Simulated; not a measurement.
# Gd4Ge4Ti4, PBE: a self-consistent calculation at fixed positions

Program: an electronic-structure code (development build), plane waves with its own PAW datasets. The cell matches entry 1522160 of the Crystallography Open Database, at 1.001 times its volume per atom.

## Input

Lengths are in Å, energies in eV and positions fractional. Keys for the starting density, mixing and convergence are left out.

```yaml
crystal:
  lattice:
    - [0.0, 0.0, 15.47914101]
    - [4.0680883, 0.0, 0.0]
    - [0.0, 4.0680883, 0.0]
  atoms:
    - { symbol: Gd, position: [0.3252, 0.0, 0.0], spin: 7.0 }
    - { symbol: Gd, position: [0.8252, 0.5, 0.5], spin: 7.0 }
    - { symbol: Gd, position: [0.1748, 0.5, 0.5], spin: 7.0 }
    - { symbol: Gd, position: [0.6748, 0.0, 0.0], spin: 7.0 }
    - { symbol: Ge, position: [0.1214, 0.0, 0.0] }
    - { symbol: Ge, position: [0.6214, 0.5, 0.5] }
    - { symbol: Ge, position: [0.3786, 0.5, 0.5] }
    - { symbol: Ge, position: [0.8786, 0.0, 0.0] }
    - { symbol: Ti, position: [0.0, 0.5, 0.0], spin: 1.0 }
    - { symbol: Ti, position: [0.5, 0.0, 0.5], spin: 1.0 }
    - { symbol: Ti, position: [0.0, 0.0, 0.5], spin: 1.0 }
    - { symbol: Ti, position: [0.5, 0.5, 0.0], spin: 1.0 }
kpoints:
  mp_grid: { grid: [2, 5, 5], shift: [0.5, 0.5, 0.5] }
magnetization:
  spin_polarized: true
scf:
  occupations: { method: gaussian, width: 0.022 }
hamiltonian:
  pseudopotentials: { kind: paw }
  xc: pbe
basis:
  ecutwfc: 420
```

## Result

- Free energy: -64515.6898 eV per cell, -5376.3075 eV per atom (its zero depends on the PAW datasets)
- Energy extrapolated to zero smearing: -64515.6887 eV per cell
- Valence electrons: 176
- k-points at the start of the run: 6
- Spin: collinear
- Total spin moment of the cell: about 34.7 μB

Electrons near each atom are the smooth valence density's integral over a sphere (radii in Å: Gd 1.40, Ge 1.40, Ti 1.40). The spheres may overlap, only waves up to 11 Å⁻¹ are summed, and the values aren't ionic charges. The spin moments are the program's own, from other spheres that don't overlap.

| Atom | Electrons | Spin moment, μB |
|---|---|---|
| Gd 1 | 15.74 | 7.22 |
| Gd 2 | 15.74 | 7.22 |
| Gd 3 | 15.74 | 7.22 |
| Gd 4 | 15.74 | 7.22 |
| Ge 5 | 13.18 | -0.05 |
| Ge 6 | 13.18 | -0.05 |
| Ge 7 | 13.18 | -0.05 |
| Ge 8 | 13.18 | -0.05 |
| Ti 9 | 10.82 | 0.72 |
| Ti 10 | 10.82 | 0.72 |
| Ti 11 | 10.82 | 0.72 |
| Ti 12 | 10.82 | 0.72 |

Long-wave Fourier components of the smooth valence density, as its integral over the cell times exp(-iG·r), in electrons:

| h k l | d, Å | Re | Im |
|---|---|---|---|
| 2 0 0 | 7.740 | 8.26 | 0.00 |
| 1 0 1 | 3.934 | 8.97 | 0.00 |
| 1 0 -1 | 3.934 | 8.97 | 0.00 |
| 1 1 0 | 3.934 | 8.97 | 0.00 |
| 1 -1 0 | 3.934 | 8.97 | 0.00 |
| 4 0 0 | 3.870 | -25.3 | 0.00 |
| 3 0 1 | 3.195 | 16.6 | 0.00 |
| 3 0 -1 | 3.195 | 16.6 | 0.00 |
| 3 1 0 | 3.195 | 16.6 | 0.00 |
| 3 -1 0 | 3.195 | 16.6 | 0.00 |
| 0 1 1 | 2.877 | 50.0 | 0.00 |
| 0 1 -1 | 2.877 | 50.0 | 0.00 |
| 2 1 1 | 2.696 | -46.9 | 0.00 |
| 2 1 -1 | 2.696 | -46.9 | 0.00 |

This state isn't known to be the ground state.
